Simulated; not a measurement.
# SBeO4, PBE: a self-consistent calculation at fixed positions

Program: an electronic-structure code (development build), plane waves with its own PAW datasets. The cell is strained, with displaced atoms. It was generated, and needn't be a real material. It carries a charge of +1 e.

## Input

Lengths are in Å, energies in eV and positions fractional. Keys for the starting density, mixing and convergence are left out.

```yaml
crystal:
  lattice:
    - [-0.077563, 4.42652, -0.002594]
    - [4.497673, -0.077563, -0.04695]
    - [2.24613, 2.176472, -3.441067]
  atoms:
    - { symbol: S, position: [0.994577, 0.999981, 0.997106] }
    - { symbol: Be, position: [0.749781, 0.248726, 0.5103] }
    - { symbol: O, position: [0.361613, 0.995464, 0.742537] }
    - { symbol: O, position: [0.001923, 0.104417, 0.252542] }
    - { symbol: O, position: [0.894078, 0.269969, 0.734609] }
    - { symbol: O, position: [0.751331, 0.641492, 0.249744] }
kpoints:
  mp_grid: { grid: [5, 5, 5], shift: [0.5, 0.0, 0.5] }
magnetization:
  spin_polarized: false
scf:
  occupations: { method: fermi_dirac }
  lower_state_search: "off"
hamiltonian:
  pseudopotentials: { kind: paw }
  xc: pbe
total_charge: 1
basis:
  ecutwfc: 420
```

## Result

- Free energy: -3266.9111 eV per cell, -544.4852 eV per atom (its zero depends on the PAW datasets)
- Energy extrapolated to zero smearing: -3266.8035 eV per cell
- Valence electrons: 31
- k-points at the start of the run: 63
- Spin: not polarised

Electrons near each atom are the smooth valence density's integral over a sphere (radii in Å: S 1.32, Be 1.31, O 0.95). The spheres may overlap, only waves up to 11 Å⁻¹ are summed, and the values aren't ionic charges.

| Atom | Electrons |
|---|---|
| S 1 | 9.89 |
| Be 2 | 5.29 |
| O 3 | 5.85 |
| O 4 | 5.86 |
| O 5 | 5.90 |
| O 6 | 5.99 |

Long-wave Fourier components of the smooth valence density, as the integral over the cell of the density times exp(-iG·r), in electrons:

| h k l | d, Å | Re | Im |
|---|---|---|---|
| 0 1 1 | 3.792 | 8.42 | 4.83 |
| 0 1 0 | 3.719 | 8.04 | -4.61 |
| 1 0 1 | 3.717 | 8.17 | -4.91 |
| 1 0 0 | 3.711 | 8.58 | 4.94 |
| 0 0 1 | 3.416 | 1.30 | 0.06 |
| 1 -1 0 | 3.209 | 2.76 | -0.29 |
| 1 1 1 | 3.100 | 3.41 | 0.24 |
| 1 -1 -1 | 2.355 | 1.89 | 10.7 |
| 1 -1 1 | 2.323 | 1.82 | -10.8 |
| 1 1 2 | 2.314 | 1.11 | 10.3 |
| 1 1 0 | 2.278 | 1.05 | -10.1 |
| 0 2 1 | 2.247 | -6.19 | -0.10 |
| 2 0 1 | 2.212 | -5.41 | -0.13 |
| 0 1 2 | 2.049 | -2.93 | 2.20 |

This state isn't known to be the ground state.
